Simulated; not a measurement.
# BiAsCo2Br6, PBE: a self-consistent calculation at fixed positions

Program: an electronic-structure code (development build), plane waves with its own PAW datasets. The cell is a known structure type with other elements put in, then strained and with its atoms displaced. It was generated, and needn't be a real material.

## Input

Lengths are in Å, energies in eV and positions fractional. Keys for the starting density, mixing and convergence are left out.

```yaml
crystal:
  lattice:
    - [0.05727, 5.05715, 5.032401]
    - [5.058862, -0.070237, 5.159908]
    - [5.062734, 5.188529, -0.074109]
  atoms:
    - { symbol: Bi, position: [0.002994, 0.000283, 0.010788] }
    - { symbol: As, position: [0.49757, 0.499581, 0.511524] }
    - { symbol: Co, position: [0.244694, 0.26085, 0.253313] }
    - { symbol: Co, position: [0.756788, 0.748588, 0.74838] }
    - { symbol: Br, position: [0.257749, 0.751088, 0.247983] }
    - { symbol: Br, position: [0.266114, 0.738384, 0.74975] }
    - { symbol: Br, position: [0.758464, 0.252752, 0.735576] }
    - { symbol: Br, position: [0.75827, 0.255913, 0.236884] }
    - { symbol: Br, position: [0.25069, 0.250225, 0.764807] }
    - { symbol: Br, position: [0.752063, 0.74652, 0.258398] }
kpoints:
  mp_grid: { grid: [3, 3, 3], shift: [0.0, 0.5, 0.5] }
magnetization:
  spin_polarized: false
scf:
  occupations: { method: fermi_dirac }
  lower_state_search: "off"
hamiltonian:
  pseudopotentials: { kind: paw }
  xc: pbe
basis:
  ecutwfc: 420
```

## Result

- Free energy: -44194.3223 eV per cell, -4419.4322 eV per atom (its zero depends on the PAW datasets)
- Energy extrapolated to zero smearing: -44193.7993 eV per cell
- Valence electrons: 106
- k-points at the start of the run: 14
- Spin: not polarised

Electrons near each atom are the smooth valence density's integral over a sphere (radii in Å: Bi 1.40, As 1.40, Co 1.39, Br 1.40). The spheres may overlap, only waves up to 11 Å⁻¹ are summed, and the values aren't ionic charges.

| Atom | Electrons |
|---|---|
| Bi 1 | 13.14 |
| As 2 | 14.08 |
| Co 3 | 15.72 |
| Co 4 | 15.72 |
| Br 5 | 6.18 |
| Br 6 | 6.21 |
| Br 7 | 6.15 |
| Br 8 | 6.25 |
| Br 9 | 6.19 |
| Br 10 | 6.16 |

Long-wave Fourier components of the smooth valence density, as its integral over the cell times exp(-iG·r), in electrons:

| h k l | d, Å | Re | Im |
|---|---|---|---|
| 0 0 1 | 5.975 | -1.12 | 0.10 |
| 0 1 0 | 5.969 | -2.89 | -0.03 |
| 1 1 1 | 5.864 | -0.99 | -0.35 |
| 1 0 0 | 5.776 | 0.04 | -0.40 |
| 1 0 1 | 5.155 | 4.31 | -2.63 |
| 1 1 0 | 5.130 | 4.34 | -0.25 |
| 0 1 1 | 5.032 | 4.23 | -1.46 |
| 0 1 -1 | 3.710 | 40.2 | 0.46 |
| 1 1 2 | 3.623 | 39.7 | -5.64 |
| 1 2 1 | 3.612 | 39.8 | -3.01 |
| 1 -1 0 | 3.579 | 39.8 | 1.51 |
| 1 0 -1 | 3.573 | 39.7 | 1.08 |
| 2 1 1 | 3.567 | 39.6 | -2.23 |
| 1 0 2 | 3.142 | -0.88 | 0.05 |

This state isn't known to be the ground state.
